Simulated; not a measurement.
# Ni3SePb2, a composed functional: a self-consistent calculation at fixed positions

Program: an electronic-structure code (development build), plane waves with its own PAW datasets. The cell is a crystal's, with a point defect. It was generated, and needn't be a real material.

## Input

Lengths are in Å, energies in eV and positions fractional. Keys for the starting density, mixing and convergence are left out.

```yaml
crystal:
  lattice:
    - [2.798068, 4.853087, 0.015082]
    - [-2.812853, 4.861623, -0.000799]
    - [0.018393, -3.231245, 4.742582]
  atoms:
    - { symbol: Ni, position: [0.995953, 0.006335, 0.493252] }
    - { symbol: Ni, position: [0.494665, 0.001141, 0.488227] }
    - { symbol: Ni, position: [0.996134, 0.502599, 0.50229] }
    - { symbol: Se, position: [0.719043, 0.71381, 0.147484] }
    - { symbol: Pb, position: [0.50266, 0.499347, 0.520626] }
    - { symbol: Pb, position: [0.000762, 0.005988, 0.006654] }
kpoints:
  mp_grid: { grid: [4, 4, 4], shift: [0.0, 0.0, 0.5] }
magnetization:
  spin_polarized: false
scf:
  occupations: { method: methfessel_paxton, width: 0.0258 }
  lower_state_search: "off"
hamiltonian:
  pseudopotentials: { kind: paw }
  xc: { exchange: rpw86, correlation: lyp }
basis:
  ecutwfc: 420
```

## Result

- Free energy: -47054.4739 eV per cell, -7842.4123 eV per atom (its zero depends on the PAW datasets)
- Energy extrapolated to zero smearing: -47054.4738 eV per cell
- Valence electrons: 98
- k-points at the start of the run: 32
- Spin: not polarised

Electrons near each atom are the smooth valence density's integral over a sphere (radii in Å: Ni 1.38, Se 1.40, Pb 1.40). The spheres may overlap, only waves up to 11 Å⁻¹ are summed, and the values aren't ionic charges.

| Atom | Electrons |
|---|---|
| Ni 1 | 17.52 |
| Ni 2 | 17.54 |
| Ni 3 | 17.51 |
| Se 4 | 15.19 |
| Pb 5 | 12.04 |
| Pb 6 | 11.97 |

Long-wave Fourier components of the smooth valence density, as its integral over the cell times exp(-iG·r), in electrons:

| h k l | d, Å | Re | Im |
|---|---|---|---|
| 0 0 1 | 4.747 | -39.7 | -11.4 |
| 1 0 0 | 4.602 | 13.3 | 13.4 |
| 0 1 0 | 4.599 | 12.8 | 12.0 |
| 1 1 -1 | 4.593 | 13.0 | -13.7 |
| 0 1 -1 | 4.024 | -7.83 | 8.98 |
| 1 1 0 | 4.018 | -7.83 | -6.52 |
| 1 0 -1 | 3.998 | -7.76 | 6.02 |
| 1 0 1 | 2.879 | 7.91 | 6.92 |
| 0 1 1 | 2.869 | 7.67 | 5.32 |
| 1 1 -2 | 2.868 | 7.58 | -6.22 |
| 1 2 -1 | 2.808 | 11.1 | 1.08 |
| 1 -1 0 | 2.805 | 11.1 | -0.46 |
| 2 1 -1 | 2.801 | 11.0 | 1.58 |
| 0 1 -2 | 2.462 | 3.76 | -9.44 |

This state isn't known to be the ground state.
